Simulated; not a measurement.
# Al2S8As2, PBE: a self-consistent calculation at fixed positions

Program: an electronic-structure code (development build), plane waves with its own PAW datasets. The cell is a known structure type with other elements put in, then strained and with its atoms displaced. It was generated, and needn't be a real material.

## Input

Lengths are in Å, energies in eV and positions fractional. Keys for the starting density, mixing and convergence are left out.

```yaml
crystal:
  lattice:
    - [5.728494, -0.026411, -0.035526]
    - [-0.026694, 5.709724, -0.037866]
    - [-0.05731, -0.060439, 9.127361]
  atoms:
    - { symbol: Al, position: [0.501188, 0.986552, 0.49586] }
    - { symbol: S, position: [0.209739, 0.245645, 0.119421] }
    - { symbol: S, position: [0.803929, 0.755563, 0.130521] }
    - { symbol: S, position: [0.19569, 0.737947, 0.87494] }
    - { symbol: S, position: [0.801895, 0.262101, 0.876576] }
    - { symbol: Al, position: [0.998263, 0.001842, 0.004845] }
    - { symbol: S, position: [0.745213, 0.800092, 0.621193] }
    - { symbol: S, position: [0.25313, 0.200994, 0.635064] }
    - { symbol: S, position: [0.736287, 0.190908, 0.368486] }
    - { symbol: S, position: [0.254902, 0.782588, 0.369558] }
    - { symbol: As, position: [0.998772, 0.506707, 0.000293] }
    - { symbol: As, position: [0.00029, 0.001324, 0.495979] }
kpoints:
  mp_grid: { grid: [3, 3, 2], shift: [0.5, 0.0, 0.0] }
magnetization:
  spin_polarized: false
scf:
  occupations: { method: fermi_dirac }
  lower_state_search: "off"
hamiltonian:
  pseudopotentials: { kind: paw }
  xc: pbe
basis:
  ecutwfc: 420
```

## Result

- Free energy: -18007.4278 eV per cell, -1500.6190 eV per atom (its zero depends on the PAW datasets)
- Energy extrapolated to zero smearing: -18007.4276 eV per cell
- Valence electrons: 84
- k-points at the start of the run: 10
- Spin: not polarised

Electrons near each atom are the smooth valence density's integral over a sphere (radii in Å: Al 1.40, S 1.32, As 1.40). The spheres may overlap, only waves up to 11 Å⁻¹ are summed, and the values aren't ionic charges.

| Atom | Electrons |
|---|---|
| Al 1 | 3.06 |
| S 2 | 5.48 |
| S 3 | 5.49 |
| S 4 | 5.51 |
| S 5 | 5.52 |
| Al 6 | 3.00 |
| S 7 | 5.48 |
| S 8 | 5.36 |
| S 9 | 5.44 |
| S 10 | 5.40 |
| As 11 | 14.84 |
| As 12 | 14.50 |

Long-wave Fourier components of the smooth valence density, as its integral over the cell times exp(-iG·r), in electrons:

| h k l | d, Å | Re | Im |
|---|---|---|---|
| 0 0 1 | 9.126 | 0.53 | -0.69 |
| 1 0 0 | 5.728 | 31.2 | -0.01 |
| 0 1 0 | 5.709 | 8.83 | 0.77 |
| 1 0 -1 | 4.879 | 7.01 | -0.47 |
| 0 1 -1 | 4.869 | -29.2 | 0.73 |
| 1 0 1 | 4.824 | 7.74 | -0.29 |
| 0 1 1 | 4.811 | -27.9 | -1.15 |
| 0 0 2 | 4.563 | 26.5 | 0.57 |
| 1 -1 0 | 4.063 | -0.25 | -0.24 |
| 1 1 0 | 4.025 | -0.46 | 1.34 |
| 1 -1 1 | 3.712 | -20.1 | -1.35 |
| 1 -1 -1 | 3.711 | -20.3 | -1.16 |
| 1 1 -1 | 3.708 | -21.0 | 0.86 |
| 1 1 1 | 3.658 | -19.3 | -0.49 |

This state isn't known to be the ground state.
